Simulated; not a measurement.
# O6V4, PBEsol +U: a self-consistent calculation at fixed positions

Program: an electronic-structure code (development build), plane waves with its own PAW datasets. The cell is strained, with displaced atoms. It was generated, and needn't be a real material.

## Input

Lengths are in Å, energies in eV and positions fractional. Keys for the starting density, mixing and convergence are left out.

```yaml
crystal:
  lattice:
    - [4.41221864, 2.58671329, -0.01796035]
    - [4.34051126, -2.46342591, -0.03183146]
    - [5.69730961, 0.0669846, -4.74721712]
  atoms:
    - { symbol: O, position: [0.19172403, 0.49235397, 0.24980784] }
    - { symbol: O, position: [0.49564144, 0.81285466, 0.25656295] }
    - { symbol: O, position: [0.80908608, 0.49936233, 0.75108912] }
    - { symbol: O, position: [0.50577403, 0.19145266, 0.74496048] }
    - { symbol: O, position: [0.18752233, 0.81144143, 0.74997273] }
    - { symbol: O, position: [0.80209958, 0.19845825, 0.25010691] }
    - { symbol: V, position: [0.76582042, 0.76227386, 0.95809467], spin: 2.0 }
    - { symbol: V, position: [0.2367025, 0.22974332, 0.54391309], spin: 2.0 }
    - { symbol: V, position: [0.22916199, 0.23205421, 0.04521507], spin: 2.0 }
    - { symbol: V, position: [0.77165037, 0.77181864, 0.45327387], spin: 2.0 }
kpoints:
  mp_grid: { grid: [5, 5, 4], shift: [0.0, 0.0, 0.0] }
magnetization:
  spin_polarized: true
scf:
  occupations: { method: fermi_dirac }
hamiltonian:
  pseudopotentials: { kind: paw }
  xc: pbesol
  hubbard:
    projectors: all-electron-ortho-atomic
    sites: [{ species: V, l: d, u_eff: 4.9 }]
    double_counting: amf
basis:
  ecutwfc: 420
```

## Result

- Free energy: -14910.4971 eV per cell, -1491.0497 eV per atom (its zero depends on the PAW datasets)
- Energy extrapolated to zero smearing: -14910.4970 eV per cell
- Valence electrons: 88
- k-points at the start of the run: 51
- Spin: collinear
- Total spin moment of the cell: about 0.0 μB

Electrons near each atom are the smooth valence density's integral over a sphere (radii in Å: O 0.95, V 1.40). The spheres may overlap, only waves up to 11 Å⁻¹ are summed, and the values aren't ionic charges. The spin moments are the program's own, from other spheres that don't overlap.

| Atom | Electrons | Spin moment, μB |
|---|---|---|
| O 1 | 5.71 | -0.03 |
| O 2 | 5.69 | 0.03 |
| O 3 | 5.72 | 0.03 |
| O 4 | 5.71 | -0.03 |
| O 5 | 6.16 | 0.00 |
| O 6 | 6.14 | 0.00 |
| V 7 | 13.82 | 0.05 |
| V 8 | 14.10 | -0.04 |
| V 9 | 13.82 | -0.06 |
| V 10 | 14.02 | 0.05 |

Long-wave Fourier components of the smooth valence density, as its integral over the cell times exp(-iG·r), in electrons:

| h k l | d, Å | Re | Im |
|---|---|---|---|
| 0 0 1 | 4.715 | -0.30 | -0.40 |
| 1 1 1 | 4.207 | -0.07 | -0.49 |
| 1 0 1 | 4.205 | 0.21 | 0.29 |
| 0 1 1 | 4.124 | -0.83 | 0.11 |
| 1 0 0 | 3.781 | 1.38 | 0.12 |
| 0 1 0 | 3.698 | 1.46 | -0.39 |
| 1 1 2 | 3.682 | -37.5 | -0.04 |
| 1 1 0 | 2.782 | -28.3 | -0.05 |
| 1 0 2 | 2.740 | -11.0 | -0.10 |
| 0 1 2 | 2.728 | -11.5 | 0.28 |
| 2 1 2 | 2.556 | -5.38 | -0.10 |
| 1 -1 0 | 2.524 | 17.1 | -0.68 |
| 1 2 2 | 2.495 | -5.16 | 0.20 |
| 1 0 -1 | 2.402 | 0.30 | 0.12 |

This state isn't known to be the ground state.
